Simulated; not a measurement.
# Pb2I2F2, r2SCAN: a self-consistent calculation at fixed positions

Program: an electronic-structure code (development build), plane waves with its own PAW datasets. The cell is disordered. It was generated, and needn't be a real material.

## Input

Lengths are in Å, energies in eV and positions fractional. Keys for the starting density, mixing and convergence are left out.

```yaml
crystal:
  lattice:
    - [5.379367, 0.215388, -1.025028]
    - [-0.048768, 5.07241, 0.680787]
    - [-0.155858, 0.537847, 6.193252]
  atoms:
    - { symbol: Pb, position: [0.512687, 0.857853, 0.848234] }
    - { symbol: Pb, position: [0.953376, 0.132833, 0.528668] }
    - { symbol: I, position: [0.557191, 0.665059, 0.393667] }
    - { symbol: I, position: [0.258778, 0.253268, 0.106864] }
    - { symbol: F, position: [0.047936, 0.687314, 0.318733] }
    - { symbol: F, position: [0.947845, 0.628577, 0.798709] }
kpoints:
  mp_grid: { grid: [4, 4, 3], shift: [0.0, 0.5, 0.0] }
magnetization:
  spin_polarized: false
scf:
  occupations: { method: fermi_dirac }
  lower_state_search: "off"
hamiltonian:
  pseudopotentials: { kind: paw }
  xc: r2scan
basis:
  ecutwfc: 500
```

## Result

- Free energy: -40516.0378 eV per cell, -6752.6730 eV per atom (its zero depends on the PAW datasets)
- Energy extrapolated to zero smearing: -40516.0120 eV per cell
- Valence electrons: 76
- k-points at the start of the run: 24
- Spin: not polarised

Electrons near each atom are the smooth valence density's integral over a sphere (radii in Å: Pb 1.40, I 1.40, F 0.96). The spheres may overlap, only waves up to 11 Å⁻¹ are summed, and the values aren't ionic charges.

| Atom | Electrons |
|---|---|
| Pb 1 | 11.74 |
| Pb 2 | 11.73 |
| I 3 | 15.02 |
| I 4 | 15.05 |
| F 5 | 6.64 |
| F 6 | 6.64 |

Long-wave Fourier components of the smooth valence density, as its integral over the cell times exp(-iG·r), in electrons:

| h k l | d, Å | Re | Im |
|---|---|---|---|
| 0 0 1 | 5.928 | -5.44 | -6.53 |
| 1 0 0 | 5.354 | -1.75 | -5.00 |
| 0 1 0 | 4.988 | -0.55 | 9.33 |
| 1 0 -1 | 4.478 | 3.28 | -16.8 |
| 0 1 1 | 4.324 | -3.39 | 0.14 |
| 1 1 0 | 3.749 | -14.4 | -13.0 |
| 1 0 1 | 3.608 | -15.0 | -11.3 |
| 1 -1 -1 | 3.562 | -1.56 | 5.62 |
| 1 -1 0 | 3.558 | 12.9 | 11.5 |
| 0 1 -1 | 3.454 | 5.88 | -14.7 |
| 1 1 1 | 3.196 | -18.7 | 5.83 |
| 1 1 -1 | 3.142 | -22.7 | 9.89 |
| 0 0 2 | 2.964 | 1.08 | 11.5 |
| 1 0 -2 | 2.866 | 11.2 | 10.4 |

This state isn't known to be the ground state.
